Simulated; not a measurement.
# SrF2, Hartree-Fock: a self-consistent calculation at fixed positions

Program: an electronic-structure code (development build), plane waves with its own PAW datasets. The cell is a known structure type with other elements put in, at an estimated volume. It was generated, and needn't be a real material.

## Input

Lengths are in Å, energies in eV and positions fractional. Keys for the starting density, mixing and convergence are left out.

```yaml
crystal:
  lattice:
    - [0.0, 3.016374, 3.016374]
    - [3.016374, 0.0, 3.016374]
    - [3.016374, 3.016374, 0.0]
  atoms:
    - { symbol: Sr, position: [0.0, 0.0, 0.0] }
    - { symbol: F, position: [0.25, 0.25, 0.25] }
    - { symbol: F, position: [0.75, 0.75, 0.75] }
kpoints:
  mp_grid: { grid: [3, 3, 3], shift: [0, 0, 0] }
magnetization:
  spin_polarized: false
scf:
  occupations: { method: fermi_dirac }
hamiltonian:
  pseudopotentials: { kind: paw }
  xc: hf
basis:
  ecutwfc: 420
```

## Result

The hybrid ran on the mesh above. Its free energy and density were then corrected to a 5×5×5 mesh, by adding the change that a PBE run showed between the two meshes.

- Free energy: -5108.9851 eV per cell, -1702.9950 eV per atom (its zero depends on the PAW datasets)
- Valence electrons: 24
- k-points at the start of the run: 4
- Spin: not polarised

Electrons near each atom are the smooth valence density's integral over a sphere (radii in Å: Sr 1.40, F 0.96). The spheres may overlap, only waves up to 11 Å⁻¹ are summed, and the values aren't ionic charges.

| Atom | Electrons |
|---|---|
| Sr 1 | 7.89 |
| F 2 | 6.83 |
| F 3 | 6.83 |

Long-wave Fourier components of the smooth valence density, as its integral over the cell times exp(-iG·r), in electrons:

| h k l | d, Å | Re | Im |
|---|---|---|---|
| 0 0 1 | 3.483 | 5.45 | 0.00 |
| 0 1 0 | 3.483 | 5.45 | 0.00 |
| 1 0 0 | 3.483 | 5.45 | 0.00 |
| 1 1 1 | 3.483 | 5.45 | 0.00 |
| 0 1 1 | 3.016 | -6.69 | 0.00 |
| 1 0 1 | 3.016 | -6.69 | 0.00 |
| 1 1 0 | 3.016 | -6.69 | 0.00 |
| 0 1 -1 | 2.133 | 11.4 | 0.00 |
| 1 0 -1 | 2.133 | 11.4 | 0.00 |
| 1 1 2 | 2.133 | 11.4 | 0.00 |
| 1 -1 0 | 2.133 | 11.4 | 0.00 |
| 1 2 1 | 2.133 | 11.4 | 0.00 |
| 2 1 1 | 2.133 | 11.4 | 0.00 |
| 1 1 -1 | 1.819 | 1.78 | 0.00 |

This state isn't known to be the ground state.
